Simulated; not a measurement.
# Os2LuSi2, a composed functional: a self-consistent calculation at fixed positions

Program: an electronic-structure code (development build), plane waves with its own PAW datasets. The cell is strained, with displaced atoms. It was generated, and needn't be a real material.

## Input

Lengths are in Å, energies in eV and positions fractional. Keys for the starting density, mixing and convergence are left out.

```yaml
crystal:
  lattice:
    - [-0.141396, 4.025865, 0.053041]
    - [4.123882, -0.141396, 0.12229]
    - [1.849153, 1.880605, -4.868705]
  atoms:
    - { symbol: Os, position: [0.740678, 0.212776, 0.5155], spin: 2.0 }
    - { symbol: Os, position: [0.263997, 0.741445, 0.509503], spin: 2.0 }
    - { symbol: Lu, position: [0.01471, 0.022951, 0.987982] }
    - { symbol: Si, position: [0.3631, 0.368809, 0.257407] }
    - { symbol: Si, position: [0.59925, 0.611868, 0.759052] }
kpoints:
  mp_grid: { grid: [3, 3, 2], shift: [0, 0, 0] }
magnetization:
  spin_polarized: true
scf:
  occupations: { method: fermi_dirac }
hamiltonian:
  pseudopotentials: { kind: paw }
  xc:
    exchange: pbe
    correlation: pbe
    exx: { coeff: 0.397, omega: 0.134 }
basis:
  ecutwfc: 420
```

## Result

The hybrid ran on the mesh above. Its free energy and density were then corrected to a 5×5×4 mesh, by adding the change that a PBE run showed between the two meshes.

- Free energy: -38782.2849 eV per cell, -7756.4570 eV per atom (its zero depends on the PAW datasets)
- Valence electrons: 65
- k-points at the start of the run: 10
- Spin: collinear
- Total spin moment of the cell: about 0.6 μB

Electrons near each atom are the smooth valence density's integral over a sphere (radii in Å: Os 1.40, Lu 1.40, Si 1.40). The spheres may overlap, only waves up to 11 Å⁻¹ are summed, and the values aren't ionic charges. The spin moments are the program's own, from other spheres that don't overlap.

| Atom | Electrons | Spin moment, μB |
|---|---|---|
| Os 1 | 15.23 | 0.26 |
| Os 2 | 15.27 | 0.20 |
| Lu 3 | 22.78 | 0.02 |
| Si 4 | 4.10 | -0.01 |
| Si 5 | 4.30 | -0.01 |

Long-wave Fourier components of the smooth valence density, as its integral over the cell times exp(-iG·r), in electrons:

| h k l | d, Å | Re | Im |
|---|---|---|---|
| 0 0 1 | 4.949 | -4.60 | 3.65 |
| 0 1 0 | 3.879 | 18.6 | -2.69 |
| 1 0 0 | 3.760 | 14.9 | -2.08 |
| 0 1 1 | 3.719 | 15.1 | -1.46 |
| 1 0 1 | 3.686 | 17.9 | -0.59 |
| 1 -1 0 | 2.980 | 1.32 | 3.94 |
| 1 1 1 | 2.777 | 1.29 | -3.23 |
| 0 1 -1 | 2.651 | 14.8 | -3.75 |
| 1 0 -1 | 2.586 | 17.6 | -2.36 |
| 1 -1 1 | 2.578 | 30.1 | -1.63 |
| 1 -1 -1 | 2.529 | 30.2 | -1.57 |
| 1 0 2 | 2.514 | 15.5 | 1.02 |
| 0 1 2 | 2.501 | 16.8 | 0.05 |
| 1 1 0 | 2.486 | 28.9 | -1.69 |

This state isn't known to be the ground state.
